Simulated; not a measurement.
# F2Sr2Se2Cu2, r2SCAN +U: a self-consistent calculation at fixed positions

Program: an electronic-structure code (development build), plane waves with its own PAW datasets. The cell matches entry 1528748 of the Crystallography Open Database, at 1.000 times its volume per atom.

## Input

Lengths are in Å, energies in eV and positions fractional. Keys for the starting density, mixing and convergence are left out.

```yaml
crystal:
  lattice:
    - [4.06275385, 0.0, 0.0]
    - [0.0, 4.06275385, 0.0]
    - [0.0, 0.0, 8.84146431]
  atoms:
    - { symbol: F, position: [0.25, 0.75, 0.5] }
    - { symbol: F, position: [0.75, 0.25, 0.5] }
    - { symbol: Sr, position: [0.25, 0.25, 0.1601] }
    - { symbol: Sr, position: [0.75, 0.75, 0.8399] }
    - { symbol: Se, position: [0.25, 0.25, 0.6708] }
    - { symbol: Se, position: [0.75, 0.75, 0.3292] }
    - { symbol: Cu, position: [0.25, 0.75, 0.0], spin: 1.0 }
    - { symbol: Cu, position: [0.75, 0.25, 0.0], spin: 1.0 }
kpoints:
  mp_grid: { grid: [5, 5, 2], shift: [0.0, 0.0, 0.5] }
magnetization:
  spin_polarized: true
scf:
  occupations: { method: fermi_dirac, width: 0.0462 }
hamiltonian:
  pseudopotentials: { kind: paw }
  xc: r2scan
  hubbard:
    projectors: all-electron-ortho-atomic
    sites: [{ species: Cu, l: d, u_eff: 2.11 }]
basis:
  ecutwfc: 500
```

## Result

- Free energy: -32940.6215 eV per cell, -4117.5777 eV per atom (its zero depends on the PAW datasets)
- Energy extrapolated to zero smearing: -32940.6079 eV per cell
- Valence electrons: 104
- k-points at the start of the run: 6
- Spin: collinear
- Total spin moment of the cell: about 3.8 μB

Electrons near each atom are the smooth valence density's integral over a sphere (radii in Å: F 0.96, Sr 1.40, Se 1.40, Cu 1.40). The spheres may overlap, only waves up to 11 Å⁻¹ are summed, and the values aren't ionic charges. The spin moments are the program's own, from other spheres that don't overlap.

| Atom | Electrons | Spin moment, μB |
|---|---|---|
| F 1 | 6.58 | 0.40 |
| F 2 | 6.58 | 0.40 |
| Sr 3 | 8.41 | 0.04 |
| Sr 4 | 8.41 | 0.04 |
| Se 5 | 14.65 | 0.80 |
| Se 6 | 14.65 | 0.80 |
| Cu 7 | 18.78 | 0.10 |
| Cu 8 | 18.78 | 0.10 |

Long-wave Fourier components of the smooth valence density, as its integral over the cell times exp(-iG·r), in electrons:

| h k l | d, Å | Re | Im |
|---|---|---|---|
| 0 0 1 | 8.841 | 18.0 | 0.00 |
| 0 0 2 | 4.421 | 26.1 | 0.00 |
| 0 1 1 | 3.692 | 11.8 | 0.00 |
| 0 1 -1 | 3.692 | -11.8 | 0.00 |
| 1 0 1 | 3.692 | 11.8 | 0.00 |
| 1 0 -1 | 3.692 | -11.8 | 0.00 |
| 0 1 2 | 2.991 | -26.3 | 0.00 |
| 0 1 -2 | 2.991 | 26.3 | 0.00 |
| 1 0 2 | 2.991 | -26.3 | 0.00 |
| 1 0 -2 | 2.991 | 26.3 | 0.00 |
| 0 0 3 | 2.947 | 30.4 | 0.00 |
| 1 1 0 | 2.873 | 9.59 | 0.00 |
| 1 -1 0 | 2.873 | -9.59 | 0.00 |
| 1 1 1 | 2.732 | 22.7 | 0.00 |

This state isn't known to be the ground state.
